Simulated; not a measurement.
# Bi2O6Al2, PBE: a self-consistent calculation at fixed positions

Program: an electronic-structure code (development build), plane waves with its own PAW datasets. The cell is strained, with displaced atoms. It was generated, and needn't be a real material.

## Input

Lengths are in Å, energies in eV and positions fractional. Keys for the starting density, mixing and convergence are left out.

```yaml
crystal:
  lattice:
    - [2.715063, 4.752546, 0.037815]
    - [-2.727114, 4.759503, 0.088924]
    - [-0.03843, -3.109911, 4.464998]
  atoms:
    - { symbol: Bi, position: [0.012092, 0.975985, 0.989209] }
    - { symbol: Bi, position: [0.498771, 0.510537, 0.478785] }
    - { symbol: O, position: [0.4822, 0.450375, 0.876659] }
    - { symbol: O, position: [0.941561, 0.495953, 0.876802] }
    - { symbol: O, position: [0.445179, 0.977829, 0.889778] }
    - { symbol: O, position: [0.431946, 0.927128, 0.377016] }
    - { symbol: O, position: [0.946232, 0.978563, 0.388937] }
    - { symbol: O, position: [0.002522, 0.434478, 0.362932] }
    - { symbol: Al, position: [0.222725, 0.242391, 0.674344] }
    - { symbol: Al, position: [0.71551, 0.710129, 0.154023] }
kpoints:
  mp_grid: { grid: [4, 4, 4], shift: [0.5, 0.0, 0.5] }
magnetization:
  spin_polarized: false
scf:
  occupations: { method: fermi_dirac }
  lower_state_search: "off"
hamiltonian:
  pseudopotentials: { kind: paw }
  xc: pbe
basis:
  ecutwfc: 420
```

## Result

- Free energy: -29277.9485 eV per cell, -2927.7949 eV per atom (its zero depends on the PAW datasets)
- Energy extrapolated to zero smearing: -29277.9485 eV per cell
- Valence electrons: 72
- k-points at the start of the run: 32
- Spin: not polarised

Electrons near each atom are the smooth valence density's integral over a sphere (radii in Å: Bi 1.40, O 0.95, Al 1.40). The spheres may overlap, only waves up to 11 Å⁻¹ are summed, and the values aren't ionic charges.

| Atom | Electrons |
|---|---|
| Bi 1 | 12.61 |
| Bi 2 | 12.56 |
| O 3 | 5.75 |
| O 4 | 5.75 |
| O 5 | 5.73 |
| O 6 | 5.75 |
| O 7 | 5.68 |
| O 8 | 5.75 |
| Al 9 | 3.61 |
| Al 10 | 3.34 |

Long-wave Fourier components of the smooth valence density, as its integral over the cell times exp(-iG·r), in electrons:

| h k l | d, Å | Re | Im |
|---|---|---|---|
| 0 0 1 | 4.505 | 0.58 | -0.92 |
| 0 1 0 | 4.504 | -0.27 | 2.17 |
| 1 0 0 | 4.451 | 0.11 | -1.91 |
| 1 1 -1 | 4.448 | 0.00 | 2.72 |
| 1 1 0 | 3.939 | 9.69 | -6.34 |
| 1 0 -1 | 3.874 | 10.0 | 4.92 |
| 0 1 -1 | 3.821 | 8.80 | 4.71 |
| 0 1 1 | 2.788 | 9.57 | -4.31 |
| 1 0 1 | 2.743 | 8.01 | -4.57 |
| 1 2 -1 | 2.742 | 4.96 | 1.19 |
| 2 1 -1 | 2.736 | 6.31 | -4.77 |
| 1 -1 0 | 2.721 | 6.45 | -1.43 |
| 1 1 -2 | 2.720 | 9.75 | 3.59 |
| 1 1 1 | 2.377 | -2.26 | 0.81 |

This state isn't known to be the ground state.
